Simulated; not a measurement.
# CsCo2Cl6, PBEsol: a self-consistent calculation at fixed positions

Program: an electronic-structure code (development build), plane waves with its own PAW datasets. The cell is a crystal's, with a point defect. It was generated, and needn't be a real material.

## Input

Lengths are in Å, energies in eV and positions fractional. Keys for the starting density, mixing and convergence are left out.

```yaml
crystal:
  lattice:
    - [7.652952, 0.007449, 0.188321]
    - [-3.820024, 6.412373, -0.039286]
    - [0.157717, 0.053066, 5.937733]
  atoms:
    - { symbol: Cs, position: [0.661597, 0.332585, 0.245357] }
    - { symbol: Co, position: [0.005153, 0.993341, 0.994136] }
    - { symbol: Co, position: [0.000517, 0.993517, 0.494918] }
    - { symbol: Cl, position: [0.147292, 0.837873, 0.246561] }
    - { symbol: Cl, position: [0.307719, 0.153366, 0.752072] }
    - { symbol: Cl, position: [0.165527, 0.313908, 0.251727] }
    - { symbol: Cl, position: [0.849343, 0.156936, 0.754896] }
    - { symbol: Cl, position: [0.693955, 0.842822, 0.247903] }
    - { symbol: Cl, position: [0.856957, 0.694435, 0.742288] }
kpoints:
  mp_grid: { grid: [3, 3, 3], shift: [0.0, 0.5, 0.5] }
magnetization:
  spin_polarized: false
scf:
  occupations: { method: fermi_dirac }
  lower_state_search: "off"
hamiltonian:
  pseudopotentials: { kind: paw }
  xc: pbesol
basis:
  ecutwfc: 420
```

## Result

- Free energy: -22142.5306 eV per cell, -2460.2812 eV per atom (its zero depends on the PAW datasets)
- Energy extrapolated to zero smearing: -22142.3572 eV per cell
- Valence electrons: 85
- k-points at the start of the run: 14
- Spin: not polarised

Electrons near each atom are the smooth valence density's integral over a sphere (radii in Å: Cs 1.40, Co 1.39, Cl 1.28). The spheres may overlap, only waves up to 11 Å⁻¹ are summed, and the values aren't ionic charges.

| Atom | Electrons |
|---|---|
| Cs 1 | 6.66 |
| Co 2 | 16.17 |
| Co 3 | 16.16 |
| Cl 4 | 6.11 |
| Cl 5 | 6.11 |
| Cl 6 | 6.09 |
| Cl 7 | 6.09 |
| Cl 8 | 6.09 |
| Cl 9 | 6.13 |

Long-wave Fourier components of the smooth valence density, as its integral over the cell times exp(-iG·r), in electrons:

| h k l | d, Å | Re | Im |
|---|---|---|---|
| 1 0 0 | 6.572 | 37.6 | 4.79 |
| 1 -1 0 | 6.564 | 37.5 | -8.14 |
| 0 1 0 | 6.415 | 36.7 | -4.23 |
| 0 0 1 | 5.931 | 0.30 | -6.30 |
| 1 0 1 | 4.524 | -2.70 | 2.89 |
| 1 -1 1 | 4.479 | 2.31 | 1.68 |
| 0 1 1 | 4.394 | 3.21 | 2.76 |
| 1 -1 -1 | 4.326 | -2.84 | -2.32 |
| 0 1 -1 | 4.318 | -2.69 | -3.38 |
| 1 0 -1 | 4.292 | 2.32 | -3.51 |
| 2 -1 0 | 3.823 | 23.2 | -2.74 |
| 1 1 0 | 3.735 | 23.0 | 1.83 |
| 1 -2 0 | 3.731 | 22.8 | -2.58 |
| 2 -1 1 | 3.291 | -0.24 | -4.32 |

This state isn't known to be the ground state.
